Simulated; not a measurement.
# Hf2Pt2, BLYP: a self-consistent calculation at fixed positions

Program: an electronic-structure code (development build), plane waves with its own PAW datasets. The cell is strained, with displaced atoms. It was generated, and needn't be a real material.

## Input

Lengths are in Å, energies in eV and positions fractional. Keys for the starting density, mixing and convergence are left out.

```yaml
crystal:
  lattice:
    - [6.476568, -0.055633, -0.10775]
    - [-0.027817, 3.186278, -0.087355]
    - [-0.053875, -0.087355, 3.188166]
  atoms:
    - { symbol: Hf, position: [0.005086, 0.931599, 0.020224] }
    - { symbol: Hf, position: [0.459409, 0.023711, 0.981602] }
    - { symbol: Pt, position: [0.197741, 0.516747, 0.465563] }
    - { symbol: Pt, position: [0.736031, 0.552059, 0.510605] }
kpoints:
  mp_grid: { grid: [3, 6, 6], shift: [0.0, 0.0, 0.0] }
magnetization:
  spin_polarized: false
scf:
  occupations: { method: fermi_dirac, width: 0.0383 }
  lower_state_search: "off"
hamiltonian:
  pseudopotentials: { kind: paw }
  xc: blyp
basis:
  ecutwfc: 420
```

## Result

- Free energy: -56589.5606 eV per cell, -14147.3901 eV per atom (its zero depends on the PAW datasets)
- Energy extrapolated to zero smearing: -56589.5536 eV per cell
- Valence electrons: 88
- k-points at the start of the run: 56
- Spin: not polarised

Electrons near each atom are the smooth valence density's integral over a sphere (radii in Å: Hf 1.40, Pt 1.40). The spheres may overlap, only waves up to 11 Å⁻¹ are summed, and the values aren't ionic charges.

| Atom | Electrons |
|---|---|
| Hf 1 | 24.70 |
| Hf 2 | 24.18 |
| Pt 3 | 17.67 |
| Pt 4 | 17.24 |

Long-wave Fourier components of the smooth valence density, as its integral over the cell times exp(-iG·r), in electrons:

| h k l | d, Å | Re | Im |
|---|---|---|---|
| 1 0 0 | 6.473 | 4.52 | -5.86 |
| 2 0 0 | 3.236 | 13.5 | -1.44 |
| 0 0 1 | 3.183 | 13.2 | -1.94 |
| 0 1 0 | 3.182 | 12.0 | 9.87 |
| 1 0 -1 | 2.896 | 0.63 | -0.70 |
| 1 -1 0 | 2.877 | -0.56 | -14.3 |
| 1 1 0 | 2.835 | -5.90 | 4.76 |
| 1 0 1 | 2.818 | -4.17 | -10.2 |
| 0 1 -1 | 2.315 | 41.1 | -0.84 |
| 2 0 -1 | 2.309 | 42.2 | 11.6 |
| 2 -1 0 | 2.291 | 36.1 | 11.2 |
| 2 1 0 | 2.248 | 39.9 | 12.6 |
| 2 0 1 | 2.232 | 36.9 | 12.1 |
| 0 1 1 | 2.191 | 40.4 | 1.53 |

This state isn't known to be the ground state.
